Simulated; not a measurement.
# FeCo, PBE: a self-consistent calculation at fixed positions

Program: an electronic-structure code (development build), plane waves with its own PAW datasets. The cell is a known structure type with other elements put in, at an estimated volume. It was generated, and needn't be a real material.

## Input

Lengths are in Å, energies in eV and positions fractional. Keys for the starting density, mixing and convergence are left out.

```yaml
crystal:
  lattice:
    - [2.76957789, 0.0, 0.0]
    - [0.0, 2.76957789, 0.0]
    - [0.0, 0.0, 2.76957789]
  atoms:
    - { symbol: Fe, position: [0.0, 0.0, 0.0], spin: 2.87, spin_axis: [0.0, 0.0, 1.0] }
    - { symbol: Co, position: [0.5, 0.5, 0.5], spin: 2.15, spin_axis: [1.0, 0.0, 0.0] }
kpoints:
  mp_grid: { grid: [6, 6, 6], shift: [0.5, 0.5, 0.5] }
magnetization:
  noncollinear: true
  spin_orbit: false
scf:
  occupations: { method: cold, width: 0.0704 }
hamiltonian:
  pseudopotentials: { kind: paw }
  xc: pbe
basis:
  ecutwfc: 420
```

## Result

The moments were held by a constraint that the input above leaves out: spin_locking {"lock_directions": true}.

- Free energy: -9606.0199 eV per cell, -4803.0100 eV per atom (its zero depends on the PAW datasets)
- Energy extrapolated to zero smearing: -9606.0192 eV per cell
- Valence electrons: 33
- k-points at the start of the run: 10
- Spin: spinor wavefunctions
- Total spin moment of the cell: about (1.2, 0.0, 2.1) μB

Electrons near each atom are the smooth valence density's integral over a sphere (radii in Å: Fe 1.40, Co 1.39). The spheres may overlap, only waves up to 11 Å⁻¹ are summed, and the values aren't ionic charges. The spin moments are the program's own, under a smooth weight round each atom that overlaps its neighbours', so an atom can show some of a neighbour's spin and they needn't add up to the total.

| Atom | Electrons | Spin moment (x, y, z), μB |
|---|---|---|
| Fe 1 | 16.11 | 0.02, 0.00, 2.05 |
| Co 2 | 17.13 | 1.19, 0.00, 0.07 |

Long-wave Fourier components of the smooth valence density, as its integral over the cell times exp(-iG·r), in electrons:

| h k l | d, Å | Re | Im |
|---|---|---|---|
| 0 0 1 | 2.770 | -1.16 | 0.00 |
| 0 1 0 | 2.770 | -1.16 | 0.00 |
| 1 0 0 | 2.770 | -1.16 | 0.00 |
| 0 1 1 | 1.958 | 17.5 | 0.00 |
| 0 1 -1 | 1.958 | 17.5 | 0.00 |
| 1 0 1 | 1.958 | 17.5 | 0.00 |
| 1 0 -1 | 1.958 | 17.5 | 0.00 |
| 1 1 0 | 1.958 | 17.5 | 0.00 |
| 1 -1 0 | 1.958 | 17.5 | 0.00 |
| 1 1 1 | 1.599 | -1.14 | 0.00 |
| 1 1 -1 | 1.599 | -1.14 | 0.00 |
| 1 -1 1 | 1.599 | -1.14 | 0.00 |
| 1 -1 -1 | 1.599 | -1.14 | 0.00 |
| 0 0 2 | 1.385 | 11.6 | 0.00 |
